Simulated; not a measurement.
# NaBiCs2Cl6, a composed functional: a self-consistent calculation at fixed positions

Program: an electronic-structure code (development build), plane waves with its own PAW datasets. The cell is disordered. It was generated, and needn't be a real material.

## Input

Lengths are in Å, energies in eV and positions fractional. Keys for the starting density, mixing and convergence are left out.

```yaml
crystal:
  lattice:
    - [6.036628, -1.289928, -0.426465]
    - [0.417574, 7.383478, 0.524025]
    - [0.104376, 1.010928, 7.332904]
  atoms:
    - { symbol: Na, position: [0.477694, 0.745926, 0.551084] }
    - { symbol: Bi, position: [0.061109, 0.668465, 0.198004] }
    - { symbol: Cs, position: [0.543631, 0.967906, 0.990065] }
    - { symbol: Cs, position: [0.939172, 0.456211, 0.692482] }
    - { symbol: Cl, position: [0.152799, 0.214454, 0.099135] }
    - { symbol: Cl, position: [0.865022, 0.007615, 0.621058] }
    - { symbol: Cl, position: [0.814694, 0.32203, 0.195021] }
    - { symbol: Cl, position: [0.138813, 0.981049, 0.401026] }
    - { symbol: Cl, position: [0.438127, 0.470165, 0.310293] }
    - { symbol: Cl, position: [0.532985, 0.144905, 0.415792] }
kpoints:
  mp_grid: { grid: [3, 3, 3], shift: [0.5, 0.5, 0.5] }
magnetization:
  spin_polarized: false
scf:
  occupations: { method: fermi_dirac, width: 0.0212 }
  lower_state_search: "off"
hamiltonian:
  pseudopotentials: { kind: paw }
  xc: { exchange: { b88: 0.27, pbe: 0.73 }, correlation: pbe }
basis:
  ecutwfc: 420
```

## Result

- Free energy: -31736.7637 eV per cell, -3173.6764 eV per atom (its zero depends on the PAW datasets)
- Energy extrapolated to zero smearing: -31736.7574 eV per cell
- Valence electrons: 84
- k-points at the start of the run: 14
- Spin: not polarised

Electrons near each atom are the smooth valence density's integral over a sphere (radii in Å: Na 1.40, Bi 1.40, Cs 1.40, Cl 1.28). The spheres may overlap, only waves up to 11 Å⁻¹ are summed, and the values aren't ionic charges.

| Atom | Electrons |
|---|---|
| Na 1 | 8.17 |
| Bi 2 | 12.66 |
| Cs 3 | 6.69 |
| Cs 4 | 6.69 |
| Cl 5 | 6.21 |
| Cl 6 | 6.20 |
| Cl 7 | 6.17 |
| Cl 8 | 6.14 |
| Cl 9 | 6.12 |
| Cl 10 | 6.19 |

Long-wave Fourier components of the smooth valence density, as the integral over the cell of the density times exp(-iG·r), in electrons:

| h k l | d, Å | Re | Im |
|---|---|---|---|
| 0 0 1 | 7.233 | -9.12 | -20.6 |
| 0 1 0 | 7.178 | 2.50 | 1.61 |
| 1 0 0 | 6.102 | 5.83 | -2.16 |
| 0 1 1 | 5.685 | -5.00 | 1.55 |
| 1 -1 0 | 5.019 | -13.4 | 1.60 |
| 1 0 -1 | 4.789 | 17.9 | 2.14 |
| 0 1 -1 | 4.657 | -1.39 | -11.0 |
| 1 0 1 | 4.548 | -2.29 | -5.00 |
| 1 -1 -1 | 4.524 | 7.97 | -4.54 |
| 1 1 0 | 4.350 | -0.15 | 0.46 |
| 1 1 1 | 3.871 | -2.13 | -2.78 |
| 1 -1 1 | 3.814 | -16.9 | 0.12 |
| 0 0 2 | 3.616 | -1.66 | -12.5 |
| 1 1 -1 | 3.600 | -18.6 | 7.78 |

This state isn't known to be the ground state.
